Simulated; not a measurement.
# Yb4Pt8Si3Ge, r2SCAN: a self-consistent calculation at fixed positions

Program: an electronic-structure code (development build), plane waves with its own PAW datasets. The cell is a crystal's, with a point defect. It was generated, and needn't be a real material.

## Input

Lengths are in Å, energies in eV and positions fractional. Keys for the starting density, mixing and convergence are left out.

```yaml
crystal:
  lattice:
    - [7.07456, -0.019865, -0.032613]
    - [-0.019121, 6.839084, -0.004381]
    - [-0.024559, -0.003427, 5.354465]
  atoms:
    - { symbol: Yb, position: [0.019944, 0.249114, 0.649448] }
    - { symbol: Yb, position: [0.472442, 0.749078, 0.152895] }
    - { symbol: Yb, position: [0.523182, 0.240376, 0.845212] }
    - { symbol: Yb, position: [0.98084, 0.748843, 0.353072] }
    - { symbol: Pt, position: [0.18717, 0.054124, 0.094854] }
    - { symbol: Pt, position: [0.305431, 0.945228, 0.576367] }
    - { symbol: Pt, position: [0.690703, 0.457222, 0.410631] }
    - { symbol: Pt, position: [0.804263, 0.540808, 0.89971] }
    - { symbol: Pt, position: [0.82819, 0.95111, 0.90887] }
    - { symbol: Pt, position: [0.667146, 0.045322, 0.429909] }
    - { symbol: Pt, position: [0.33186, 0.560266, 0.591316] }
    - { symbol: Pt, position: [0.18033, 0.453487, 0.09182] }
    - { symbol: Si, position: [0.372558, 0.252545, 0.368165] }
    - { symbol: Ge, position: [0.118973, 0.765053, 0.855121] }
    - { symbol: Si, position: [0.87694, 0.245379, 0.108854] }
    - { symbol: Si, position: [0.627909, 0.739629, 0.610667] }
kpoints:
  mp_grid: { grid: [3, 3, 4], shift: [0.5, 0.0, 0.0] }
magnetization:
  spin_polarized: false
scf:
  occupations: { method: fermi_dirac }
  lower_state_search: standard
hamiltonian:
  pseudopotentials: { kind: paw }
  xc: r2scan
basis:
  ecutwfc: 500
```

## Result

- Free energy: -161753.4468 eV per cell, -10109.5904 eV per atom (its zero depends on the PAW datasets)
- Energy extrapolated to zero smearing: -161753.1265 eV per cell
- Valence electrons: 266
- k-points at the start of the run: 19
- Spin: not polarised

Electrons near each atom are the smooth valence density's integral over a sphere (radii in Å: Yb 1.40, Pt 1.40, Si 1.40, Ge 1.40). The spheres may overlap, only waves up to 11 Å⁻¹ are summed, and the values aren't ionic charges.

| Atom | Electrons |
|---|---|
| Yb 1 | 22.25 |
| Yb 2 | 22.26 |
| Yb 3 | 22.25 |
| Yb 4 | 22.24 |
| Pt 5 | 17.38 |
| Pt 6 | 17.41 |
| Pt 7 | 17.36 |
| Pt 8 | 17.33 |
| Pt 9 | 17.37 |
| Pt 10 | 17.32 |
| Pt 11 | 17.36 |
| Pt 12 | 17.28 |
| Si 13 | 4.04 |
| Ge 14 | 13.77 |
| Si 15 | 4.04 |
| Si 16 | 4.32 |

Long-wave Fourier components of the smooth valence density, as its integral over the cell times exp(-iG·r), in electrons:

| h k l | d, Å | Re | Im |
|---|---|---|---|
| 1 0 0 | 7.074 | 6.23 | -7.50 |
| 0 1 0 | 6.839 | 1.86 | 11.2 |
| 0 0 1 | 5.354 | 1.97 | 9.08 |
| 1 -1 0 | 4.931 | -7.25 | -9.58 |
| 1 1 0 | 4.903 | 9.77 | 1.92 |
| 1 0 -1 | 4.288 | 2.98 | -10.0 |
| 1 0 1 | 4.250 | 2.63 | 1.14 |
| 0 1 -1 | 4.219 | -32.4 | 0.76 |
| 0 1 1 | 4.213 | 32.2 | 4.06 |
| 1 -1 -1 | 3.637 | 6.66 | 0.90 |
| 1 1 -1 | 3.629 | -2.86 | -3.47 |
| 1 -1 1 | 3.617 | 17.3 | -6.89 |
| 1 1 1 | 3.603 | -15.8 | 13.1 |
| 2 0 0 | 3.537 | 4.72 | -8.89 |

This state isn't known to be the ground state.
